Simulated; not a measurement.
# As4Nd2Ni4, PBE: a self-consistent calculation at fixed positions

Program: an electronic-structure code (development build), plane waves with its own PAW datasets. The cell matches entry 1540174 of the Crystallography Open Database, at 1.036 times its volume per atom.

## Input

Lengths are in Å, energies in eV and positions fractional. Keys for the starting density, mixing and convergence are left out.

```yaml
crystal:
  lattice:
    - [4.094733, 0.0, 0.0]
    - [0.0, 4.094733, 0.0]
    - [0.0, 0.0, 9.976295]
  atoms:
    - { symbol: As, position: [0.75, 0.25, 0.5] }
    - { symbol: As, position: [0.25, 0.75, 0.5] }
    - { symbol: As, position: [0.25, 0.25, 0.8764] }
    - { symbol: As, position: [0.75, 0.75, 0.1236] }
    - { symbol: Nd, position: [0.25, 0.25, 0.2423] }
    - { symbol: Nd, position: [0.75, 0.75, 0.7577] }
    - { symbol: Ni, position: [0.75, 0.25, 0.0] }
    - { symbol: Ni, position: [0.25, 0.75, 0.0] }
    - { symbol: Ni, position: [0.25, 0.25, 0.6261] }
    - { symbol: Ni, position: [0.75, 0.75, 0.3739] }
kpoints:
  mp_grid: { grid: [5, 5, 2], shift: [0.0, 0.0, 0.0] }
magnetization:
  spin_polarized: false
scf:
  occupations: { method: fermi_dirac }
  lower_state_search: "off"
hamiltonian:
  pseudopotentials: { kind: paw }
  xc: pbe
basis:
  ecutwfc: 420
```

## Result

- Free energy: -57450.4019 eV per cell, -5745.0402 eV per atom (its zero depends on the PAW datasets)
- Energy extrapolated to zero smearing: -57449.7552 eV per cell
- Valence electrons: 160
- k-points at the start of the run: 12
- Spin: not polarised

Electrons near each atom are the smooth valence density's integral over a sphere (radii in Å: As 1.40, Nd 1.40, Ni 1.38). The spheres may overlap, only waves up to 11 Å⁻¹ are summed, and the values aren't ionic charges.

| Atom | Electrons |
|---|---|
| As 1 | 14.30 |
| As 2 | 14.30 |
| As 3 | 14.38 |
| As 4 | 14.38 |
| Nd 5 | 11.60 |
| Nd 6 | 11.60 |
| Ni 7 | 17.89 |
| Ni 8 | 17.89 |
| Ni 9 | 17.98 |
| Ni 10 | 17.98 |

Long-wave Fourier components of the smooth valence density, as its integral over the cell times exp(-iG·r), in electrons:

| h k l | d, Å | Re | Im |
|---|---|---|---|
| 0 0 1 | 9.976 | 3.47 | 0.00 |
| 0 0 2 | 4.988 | 37.2 | 0.00 |
| 0 1 1 | 3.788 | 20.7 | 0.00 |
| 0 1 -1 | 3.788 | -20.7 | 0.00 |
| 1 0 1 | 3.788 | 20.7 | 0.00 |
| 1 0 -1 | 3.788 | -20.7 | 0.00 |
| 0 0 3 | 3.325 | 10.8 | 0.00 |
| 0 1 2 | 3.165 | -8.56 | 0.00 |
| 0 1 -2 | 3.165 | 8.56 | 0.00 |
| 1 0 2 | 3.165 | -8.56 | 0.00 |
| 1 0 -2 | 3.165 | 8.56 | 0.00 |
| 1 1 0 | 2.895 | -12.3 | 0.00 |
| 1 -1 0 | 2.895 | 12.3 | 0.00 |
| 1 1 1 | 2.781 | 11.4 | 0.00 |

This state isn't known to be the ground state.
